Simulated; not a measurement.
# Ba2CuBrO2, B3LYP5: a self-consistent calculation at fixed positions

Program: an electronic-structure code (development build), plane waves with its own PAW datasets. The cell is strained, with displaced atoms. It was generated, and needn't be a real material.

## Input

Lengths are in Å, energies in eV and positions fractional. Keys for the starting density, mixing and convergence are left out.

```yaml
crystal:
  lattice:
    - [4.195016, 0.055096, -0.005846]
    - [-2.049794, 3.678882, 0.012038]
    - [-2.094993, 1.232037, 9.77073]
  atoms:
    - { symbol: Ba, position: [0.750745, 0.257159, 0.246447], spin: 0.0 }
    - { symbol: Ba, position: [0.254986, 0.765745, 0.757234], spin: 0.0 }
    - { symbol: Cu, position: [0.50311, 0.49572, 0.501907], spin: 1.0 }
    - { symbol: Br, position: [0.999557, 0.001962, 0.997407], spin: 0.0 }
    - { symbol: O, position: [0.424682, 0.550073, 0.311566], spin: 0.0 }
    - { symbol: O, position: [0.560248, 0.446885, 0.679934], spin: 0.0 }
kpoints:
  mp_grid: { grid: [3, 3, 1], shift: [0, 0, 0] }
magnetization:
  spin_polarized: true
scf:
  occupations: { method: fermi_dirac, width: 0.1368 }
hamiltonian:
  pseudopotentials: { kind: paw }
  xc: b3lyp5
basis:
  ecutwfc: 420
```

## Result

The hybrid ran on the mesh above. Its free energy and density were then corrected to a 5×5×2 mesh, by adding the change that a BLYP run showed between the two meshes.

- Free energy: -22483.2864 eV per cell, -3747.2144 eV per atom (its zero depends on the PAW datasets)
- Valence electrons: 58
- k-points at the start of the run: 5
- Spin: collinear, with every site's spin moment under 0.01 μB

Electrons near each atom are the smooth valence density's integral over a sphere (radii in Å: Ba 1.40, Cu 1.40, Br 1.40, O 0.95). The spheres may overlap, only waves up to 11 Å⁻¹ are summed, and the values aren't ionic charges.

| Atom | Electrons |
|---|---|
| Ba 1 | 7.41 |
| Ba 2 | 7.39 |
| Cu 3 | 19.28 |
| Br 4 | 6.17 |
| O 5 | 5.70 |
| O 6 | 5.75 |

Long-wave Fourier components of the smooth valence density, as its integral over the cell times exp(-iG·r), in electrons:

| h k l | d, Å | Re | Im |
|---|---|---|---|
| 0 0 1 | 9.765 | -16.1 | 0.18 |
| 0 0 2 | 4.882 | 1.84 | -0.35 |
| 0 1 0 | 3.674 | -21.3 | -0.59 |
| 1 0 0 | 3.662 | -21.3 | -0.12 |
| 0 1 1 | 3.596 | 17.2 | 1.26 |
| 1 -1 -1 | 3.585 | -21.6 | 0.40 |
| 1 0 -1 | 3.579 | 17.9 | 0.03 |
| 1 -1 0 | 3.501 | 17.7 | -0.85 |
| 0 1 -1 | 3.300 | 27.6 | -0.01 |
| 1 0 1 | 3.296 | 26.5 | -0.65 |
| 0 0 3 | 3.255 | -3.41 | 1.50 |
| 1 -1 -2 | 3.244 | 26.3 | 0.19 |
| 0 1 2 | 3.139 | -8.51 | 0.34 |
| 1 0 -2 | 3.123 | -9.10 | -0.18 |

This state isn't known to be the ground state.
